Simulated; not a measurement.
# Si2Mn2Nd, r2SCAN: a self-consistent calculation at fixed positions

Program: an electronic-structure code (development build), plane waves with its own PAW datasets. The cell is strained, with displaced atoms. It was generated, and needn't be a real material.

## Input

Lengths are in Å, energies in eV and positions fractional. Keys for the starting density, mixing and convergence are left out.

```yaml
crystal:
  lattice:
    - [0.040563, 3.946015, -0.01624]
    - [4.018162, 0.040563, -0.053618]
    - [2.10113, 2.015026, -5.505154]
  atoms:
    - { symbol: Si, position: [0.405282, 0.39759, 0.230235] }
    - { symbol: Si, position: [0.680727, 0.677723, 0.726175] }
    - { symbol: Mn, position: [0.740541, 0.28892, 0.483111] }
    - { symbol: Mn, position: [0.264153, 0.686919, 0.499957] }
    - { symbol: Nd, position: [0.946217, 0.964845, 0.042139] }
kpoints:
  mp_grid: { grid: [5, 5, 4], shift: [0.5, 0.0, 0.5] }
magnetization:
  spin_polarized: false
scf:
  occupations: { method: fermi_dirac, width: 0.0116 }
  lower_state_search: standard
hamiltonian:
  pseudopotentials: { kind: paw }
  xc: r2scan
basis:
  ecutwfc: 500
```

## Result

- Free energy: -16428.8532 eV per cell, -3285.7706 eV per atom (its zero depends on the PAW datasets)
- Energy extrapolated to zero smearing: -16428.8497 eV per cell
- Valence electrons: 52
- k-points at the start of the run: 50
- Spin: not polarised

Electrons near each atom are the smooth valence density's integral over a sphere (radii in Å: Si 1.40, Mn 1.40, Nd 1.40). The spheres may overlap, only waves up to 11 Å⁻¹ are summed, and the values aren't ionic charges.

| Atom | Electrons |
|---|---|
| Si 1 | 3.70 |
| Si 2 | 3.60 |
| Mn 3 | 14.79 |
| Mn 4 | 14.81 |
| Nd 5 | 11.55 |

Long-wave Fourier components of the smooth valence density, as its integral over the cell times exp(-iG·r), in electrons:

| h k l | d, Å | Re | Im |
|---|---|---|---|
| 0 0 1 | 5.469 | -16.3 | -4.28 |
| 0 1 1 | 3.803 | 11.9 | 0.76 |
| 0 1 0 | 3.739 | -1.52 | 1.83 |
| 1 0 1 | 3.720 | 8.60 | 1.12 |
| 1 0 0 | 3.702 | 3.84 | 3.41 |
| 1 1 1 | 2.844 | -12.2 | -1.21 |
| 1 -1 0 | 2.787 | -10.7 | 2.29 |
| 0 1 2 | 2.736 | 2.41 | -2.48 |
| 0 0 2 | 2.734 | 22.5 | -1.31 |
| 1 0 2 | 2.688 | 3.03 | -1.38 |
| 1 0 -1 | 2.667 | 5.93 | 2.61 |
| 0 1 -1 | 2.665 | 13.0 | 2.26 |
| 1 1 2 | 2.548 | 23.3 | 3.22 |
| 1 1 0 | 2.498 | 21.7 | 3.82 |

This state isn't known to be the ground state.
